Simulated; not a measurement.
# Nb4Ni4Ge4, PBE: a self-consistent calculation at fixed positions

Program: an electronic-structure code (development build), plane waves with its own PAW datasets. The cell is strained, with displaced atoms. It was generated, and needn't be a real material.

## Input

Lengths are in Å, energies in eV and positions fractional. Keys for the starting density, mixing and convergence are left out.

```yaml
crystal:
  lattice:
    - [6.054805, -0.057649, 0.103437]
    - [-0.034424, 3.752593, -0.011232]
    - [0.118289, -0.021511, 7.585951]
  atoms:
    - { symbol: Nb, position: [0.987377, 0.22249, 0.699172] }
    - { symbol: Nb, position: [0.467537, 0.795055, 0.184616] }
    - { symbol: Nb, position: [0.547888, 0.290758, 0.826813] }
    - { symbol: Nb, position: [0.989726, 0.792053, 0.308298] }
    - { symbol: Ni, position: [0.169923, 0.28147, 0.071532] }
    - { symbol: Ni, position: [0.349575, 0.763699, 0.553314] }
    - { symbol: Ni, position: [0.641413, 0.231639, 0.419303] }
    - { symbol: Ni, position: [0.83357, 0.728751, 0.94233] }
    - { symbol: Ge, position: [0.274153, 0.206129, 0.364949] }
    - { symbol: Ge, position: [0.20352, 0.770725, 0.864063] }
    - { symbol: Ge, position: [0.805456, 0.201037, 0.128348] }
    - { symbol: Ge, position: [0.700296, 0.712337, 0.612857] }
kpoints:
  mp_grid: { grid: [3, 5, 3], shift: [0.5, 0.0, 0.5] }
magnetization:
  spin_polarized: false
scf:
  occupations: { method: fermi_dirac }
  lower_state_search: "off"
hamiltonian:
  pseudopotentials: { kind: paw }
  xc: pbe
basis:
  ecutwfc: 420
```

## Result

- Free energy: -58750.5464 eV per cell, -4895.8789 eV per atom (its zero depends on the PAW datasets)
- Energy extrapolated to zero smearing: -58750.4159 eV per cell
- Valence electrons: 180
- k-points at the start of the run: 23
- Spin: not polarised

Electrons near each atom are the smooth valence density's integral over a sphere (radii in Å: Nb 1.40, Ni 1.38, Ge 1.40). The spheres may overlap, only waves up to 11 Å⁻¹ are summed, and the values aren't ionic charges.

| Atom | Electrons |
|---|---|
| Nb 1 | 11.41 |
| Nb 2 | 11.47 |
| Nb 3 | 11.37 |
| Nb 4 | 11.49 |
| Ni 5 | 18.11 |
| Ni 6 | 18.04 |
| Ni 7 | 18.06 |
| Ni 8 | 18.14 |
| Ge 9 | 13.92 |
| Ge 10 | 13.49 |
| Ge 11 | 13.76 |
| Ge 12 | 13.68 |

Long-wave Fourier components of the smooth valence density, as the integral over the cell of the density times exp(-iG·r), in electrons:

| h k l | d, Å | Re | Im |
|---|---|---|---|
| 0 0 1 | 7.583 | 1.58 | -5.13 |
| 1 0 0 | 6.052 | -1.09 | 1.15 |
| 1 0 1 | 4.807 | 21.4 | 1.83 |
| 1 0 -1 | 4.657 | 31.0 | 0.66 |
| 0 0 2 | 3.791 | 14.8 | 2.96 |
| 0 1 0 | 3.752 | 7.14 | 0.50 |
| 0 1 -1 | 3.370 | 19.1 | 6.85 |
| 0 1 1 | 3.356 | -29.4 | -11.5 |
| 1 0 2 | 3.261 | -3.53 | -1.17 |
| 1 -1 0 | 3.216 | -0.75 | -1.79 |
| 1 0 -2 | 3.167 | -6.29 | 2.85 |
| 1 1 0 | 3.163 | 2.06 | -4.24 |
| 2 0 0 | 3.026 | -28.7 | -1.19 |
| 1 -1 1 | 2.984 | 17.6 | 3.72 |

This state isn't known to be the ground state. Spin polarisation was switched off, and a magnetic state may lie much lower.
